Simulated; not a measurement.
# Nb2Cr4, r2SCAN: a self-consistent calculation at fixed positions

Program: an electronic-structure code (development build), plane waves with its own PAW datasets. The cell is a slab in vacuum. It was generated, and needn't be a real material.

## Input

Lengths are in Å, energies in eV and positions fractional. Keys for the starting density, mixing and convergence are left out.

```yaml
crystal:
  lattice:
    - [4.855957, 0.0, 0.0]
    - [2.425434, -4.192767, 0.0]
    - [0.0, 0.0, 13.190948]
  atoms:
    - { symbol: Nb, position: [0.081128, 0.07502, 0.05917] }
    - { symbol: Nb, position: [0.427012, 0.386189, 0.136324] }
    - { symbol: Cr, position: [0.909867, 0.905953, 0.236505] }
    - { symbol: Cr, position: [0.753982, 0.730984, 0.085644] }
    - { symbol: Cr, position: [0.390646, 0.880527, 0.240242] }
    - { symbol: Cr, position: [0.929625, 0.344831, 0.239985] }
kpoints:
  mp_grid: { grid: [4, 4, 1], shift: [0.0, 0.5, 0.0] }
magnetization:
  spin_polarized: false
scf:
  occupations: { method: cold, width: 0.2729 }
  lower_state_search: "off"
hamiltonian:
  pseudopotentials: { kind: paw }
  xc: r2scan
basis:
  ecutwfc: 500
```

## Result

- Free energy: -22648.1736 eV per cell, -3774.6956 eV per atom (its zero depends on the PAW datasets)
- Energy extrapolated to zero smearing: -22648.1726 eV per cell
- Valence electrons: 82
- k-points at the start of the run: 8
- Spin: not polarised

Electrons near each atom are the smooth valence density's integral over a sphere (radii in Å: Nb 1.40, Cr 1.40). The spheres may overlap, only waves up to 11 Å⁻¹ are summed, and the values aren't ionic charges.

| Atom | Electrons |
|---|---|
| Nb 1 | 11.30 |
| Nb 2 | 11.34 |
| Cr 3 | 13.87 |
| Cr 4 | 13.46 |
| Cr 5 | 13.76 |
| Cr 6 | 13.84 |

Long-wave Fourier components of the smooth valence density, as its integral over the cell times exp(-iG·r), in electrons:

| h k l | d, Å | Re | Im |
|---|---|---|---|
| 0 0 1 | 13.191 | 34.4 | -61.9 |
| 0 0 2 | 6.596 | -25.2 | -35.3 |
| 0 0 3 | 4.397 | -11.9 | 8.42 |
| 1 0 0 | 4.203 | 10.8 | 6.49 |
| 1 1 0 | 4.201 | -1.29 | -12.0 |
| 0 1 0 | 4.193 | 11.0 | 5.64 |
| 1 0 1 | 4.005 | 7.73 | -4.40 |
| 1 0 -1 | 4.005 | -1.69 | 11.0 |
| 1 1 1 | 4.003 | -11.3 | -2.90 |
| 1 1 -1 | 4.003 | 6.32 | -2.72 |
| 0 1 1 | 3.996 | 6.85 | -5.88 |
| 0 1 -1 | 3.996 | -1.59 | 10.5 |
| 1 0 2 | 3.545 | -0.15 | -0.56 |
| 1 0 -2 | 3.545 | -7.54 | -0.96 |

This state isn't known to be the ground state.
